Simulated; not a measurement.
# P4Si2Mg2, PBE: a self-consistent calculation at fixed positions

Program: an electronic-structure code (development build), plane waves with its own PAW datasets. The cell is strained, with displaced atoms. It was generated, and needn't be a real material.

## Input

Lengths are in Å, energies in eV and positions fractional. Keys for the starting density, mixing and convergence are left out.

```yaml
crystal:
  lattice:
    - [-0.125223, 5.815178, -0.090613]
    - [5.735659, -0.125223, -0.028887]
    - [2.830675, 2.924833, -5.043976]
  atoms:
    - { symbol: P, position: [0.674655, 0.124294, 0.247541], spin: 0.125 }
    - { symbol: P, position: [0.88083, 0.931427, 0.744483], spin: 0.125 }
    - { symbol: P, position: [0.072703, 0.6305, 0.252377], spin: 0.125 }
    - { symbol: P, position: [0.371583, 0.317695, 0.756255], spin: 0.125 }
    - { symbol: Si, position: [0.009467, 0.002705, 0.001648], spin: 0.125 }
    - { symbol: Si, position: [0.752805, 0.238707, 0.493521], spin: 0.125 }
    - { symbol: Mg, position: [0.247466, 0.754703, 0.497163], spin: 0.125 }
    - { symbol: Mg, position: [0.490295, 0.498598, 0.006423], spin: 0.125 }
kpoints:
  mp_grid: { grid: [4, 4, 4], shift: [0.0, 0.5, 0.0] }
magnetization:
  spin_polarized: true
scf:
  occupations: { method: fermi_dirac, width: 0.0646 }
hamiltonian:
  pseudopotentials: { kind: paw }
  xc: pbe
basis:
  ecutwfc: 420
total_charge: 1.0
```

## Result

- Free energy: -8150.2680 eV per cell, -1018.7835 eV per atom (its zero depends on the PAW datasets)
- Energy extrapolated to zero smearing: -8150.2278 eV per cell
- Valence electrons: 47
- k-points at the start of the run: 32
- Spin: collinear, with every site's spin moment under 0.01 μB

Electrons near each atom are the smooth valence density's integral over a sphere (radii in Å: P 1.39, Si 1.40, Mg 1.40). The spheres may overlap, only waves up to 11 Å⁻¹ are summed, and the values aren't ionic charges.

| Atom | Electrons |
|---|---|
| P 1 | 4.69 |
| P 2 | 4.61 |
| P 3 | 4.68 |
| P 4 | 4.70 |
| Si 5 | 3.81 |
| Si 6 | 3.70 |
| Mg 7 | 8.94 |
| Mg 8 | 8.91 |

Long-wave Fourier components of the smooth valence density, as its integral over the cell times exp(-iG·r), in electrons:

| h k l | d, Å | Re | Im |
|---|---|---|---|
| 1 0 1 | 5.090 | -4.78 | 4.13 |
| 0 1 1 | 4.992 | -4.66 | -4.48 |
| 0 0 1 | 4.982 | 0.02 | -0.61 |
| 1 0 0 | 4.950 | -4.16 | -5.28 |
| 0 1 0 | 4.944 | -3.79 | 4.32 |
| 1 -1 0 | 4.172 | 0.02 | -0.06 |
| 1 1 1 | 3.994 | 0.12 | -0.16 |
| 1 -1 1 | 3.222 | 17.0 | 8.43 |
| 1 -1 -1 | 3.175 | 16.9 | -7.17 |
| 1 1 2 | 3.162 | 16.7 | -7.68 |
| 1 1 0 | 3.072 | 16.4 | 7.56 |
| 1 0 2 | 2.924 | -6.38 | -6.89 |
| 2 0 1 | 2.904 | 9.66 | 0.80 |
| 0 1 2 | 2.888 | -6.75 | 7.16 |

This state isn't known to be the ground state.
